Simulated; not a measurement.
# V2Pb2O6, r2SCAN: a self-consistent calculation at fixed positions

Program: an electronic-structure code (development build), plane waves with its own PAW datasets. The cell matches entry 4000425 of the Crystallography Open Database, at 1.044 times its volume per atom.

## Input

Lengths are in Å, energies in eV and positions fractional. Keys for the starting density, mixing and convergence are left out.

```yaml
crystal:
  lattice:
    - [3.85539921, 0.0, 4.73832474]
    - [0.0, 3.85539921, 0.0]
    - [3.85539921, 0.0, -4.73832474]
  atoms:
    - { symbol: V, position: [0.0, 0.0, 0.0] }
    - { symbol: V, position: [0.5, 0.0, 0.5] }
    - { symbol: Pb, position: [0.0354, 0.5, 0.4646] }
    - { symbol: Pb, position: [0.5354, 0.5, 0.9646] }
    - { symbol: O, position: [0.1903, 0.0, 0.3097] }
    - { symbol: O, position: [0.6903, 0.0, 0.8097] }
    - { symbol: O, position: [0.4403, 0.5, 0.5597] }
    - { symbol: O, position: [0.9403, 0.5, 0.0597] }
    - { symbol: O, position: [0.179, 0.0, 0.821] }
    - { symbol: O, position: [0.679, 0.0, 0.321] }
kpoints:
  mp_grid: { grid: [3, 5, 3], shift: [0.5, 0.0, 0.5] }
magnetization:
  spin_polarized: true
scf:
  occupations: { method: methfessel_paxton, width: 0.0154 }
hamiltonian:
  pseudopotentials: { kind: paw }
  xc: r2scan
total_charge: 1
basis:
  ecutwfc: 500
```

## Result

- Free energy: -33102.1814 eV per cell, -3310.2181 eV per atom (its zero depends on the PAW datasets)
- Energy extrapolated to zero smearing: -33102.1813 eV per cell
- Valence electrons: 89
- k-points at the start of the run: 12
- Spin: collinear
- Total spin moment of the cell: about 1.0 μB

Electrons near each atom are the smooth valence density's integral over a sphere (radii in Å: V 1.40, Pb 1.40, O 0.95). The spheres may overlap, only waves up to 11 Å⁻¹ are summed, and the values aren't ionic charges. The spin moments are the program's own, from other spheres that don't overlap.

| Atom | Electrons | Spin moment, μB |
|---|---|---|
| V 1 | 13.01 | 0.45 |
| V 2 | 13.01 | 0.45 |
| Pb 3 | 11.80 | -0.01 |
| Pb 4 | 11.80 | -0.01 |
| O 5 | 5.67 | -0.01 |
| O 6 | 5.67 | -0.01 |
| O 7 | 5.67 | -0.03 |
| O 8 | 5.67 | -0.03 |
| O 9 | 5.63 | -0.08 |
| O 10 | 5.63 | -0.08 |

Long-wave Fourier components of the smooth valence density, as its integral over the cell times exp(-iG·r), in electrons:

| h k l | d, Å | Re | Im |
|---|---|---|---|
| 1 0 -1 | 4.738 | 11.0 | 15.1 |
| 0 1 0 | 3.855 | 10.4 | 0.00 |
| 1 0 1 | 3.855 | 10.4 | 0.00 |
| 0 0 2 | 2.990 | 24.1 | 13.4 |
| 1 1 -1 | 2.990 | 24.1 | -13.3 |
| 1 -1 -1 | 2.990 | 24.1 | -13.3 |
| 2 0 0 | 2.990 | 24.1 | -13.4 |
| 1 1 1 | 2.726 | 20.0 | 0.00 |
| 1 -1 1 | 2.726 | 20.0 | 0.00 |
| 2 0 -2 | 2.369 | 20.1 | 13.3 |
| 0 1 2 | 2.363 | -12.2 | 11.1 |
| 0 1 -2 | 2.363 | -12.2 | -11.1 |
| 2 1 0 | 2.363 | -12.2 | -11.1 |
| 2 -1 0 | 2.363 | -12.2 | -11.1 |

This state isn't known to be the ground state.
